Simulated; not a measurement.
# BiO6InSr2, a composed functional: a self-consistent calculation at fixed positions

Program: an electronic-structure code (development build), plane waves with its own PAW datasets. The cell is a known structure type with other elements put in, then strained and with its atoms displaced. It was generated, and needn't be a real material.

## Input

Lengths are in Å, energies in eV and positions fractional. Keys for the starting density, mixing and convergence are left out.

```yaml
crystal:
  lattice:
    - [0.025201, 6.201855, -0.010986]
    - [6.052039, 0.025201, -0.005685]
    - [3.042663, 3.121341, -4.325995]
  atoms:
    - { symbol: Bi, position: [0.992663, 0.995254, 0.976891] }
    - { symbol: O, position: [0.228538, 0.25547, 0.03034] }
    - { symbol: O, position: [0.229448, 0.727486, 0.020041] }
    - { symbol: O, position: [0.788108, 0.77144, 0.976337] }
    - { symbol: O, position: [0.757895, 0.239248, 0.970108] }
    - { symbol: In, position: [0.539912, 0.495362, 0.963017] }
    - { symbol: O, position: [0.203295, 0.234147, 0.52267] }
    - { symbol: O, position: [0.731166, 0.750725, 0.497558] }
    - { symbol: Sr, position: [0.752077, 0.288274, 0.45094] }
    - { symbol: Sr, position: [0.239908, 0.754307, 0.477315] }
kpoints:
  mp_grid: { grid: [4, 4, 4], shift: [0.0, 0.0, 0.0] }
magnetization:
  spin_polarized: false
scf:
  occupations: { method: fermi_dirac }
  lower_state_search: "off"
hamiltonian:
  pseudopotentials: { kind: paw }
  xc: { exchange: r2scan, correlation: pbe }
basis:
  ecutwfc: 500
```

## Result

- Free energy: -28544.9969 eV per cell, -2854.4997 eV per atom (its zero depends on the PAW datasets)
- Energy extrapolated to zero smearing: -28544.9895 eV per cell
- Valence electrons: 84
- k-points at the start of the run: 36
- Spin: not polarised

Electrons near each atom are the smooth valence density's integral over a sphere (radii in Å: Bi 1.40, O 0.95, In 1.40, Sr 1.40). The spheres may overlap, only waves up to 11 Å⁻¹ are summed, and the values aren't ionic charges.

| Atom | Electrons |
|---|---|
| Bi 1 | 13.31 |
| O 2 | 5.60 |
| O 3 | 5.61 |
| O 4 | 5.81 |
| O 5 | 5.74 |
| In 6 | 11.52 |
| O 7 | 5.71 |
| O 8 | 5.68 |
| Sr 9 | 7.89 |
| Sr 10 | 7.88 |

Long-wave Fourier components of the smooth valence density, as its integral over the cell times exp(-iG·r), in electrons:

| h k l | d, Å | Re | Im |
|---|---|---|---|
| 1 0 1 | 5.046 | 0.85 | 2.25 |
| 1 0 0 | 5.029 | 6.03 | 3.09 |
| 0 1 1 | 4.960 | 1.88 | -0.36 |
| 0 1 0 | 4.952 | 0.32 | 0.17 |
| 1 1 1 | 4.349 | 17.5 | 6.50 |
| 0 0 1 | 4.318 | 17.6 | 1.58 |
| 1 -1 0 | 4.314 | 17.4 | -1.75 |
| 2 0 1 | 3.101 | 14.7 | 5.68 |
| 1 1 2 | 3.070 | 14.3 | 10.2 |
| 1 1 0 | 3.058 | 15.8 | -1.90 |
| 1 -1 1 | 3.053 | 14.7 | 3.91 |
| 1 -1 -1 | 3.050 | 14.6 | -6.12 |
| 0 2 1 | 3.026 | 15.3 | 3.20 |
| 2 1 2 | 2.640 | -2.39 | 2.59 |

This state isn't known to be the ground state.
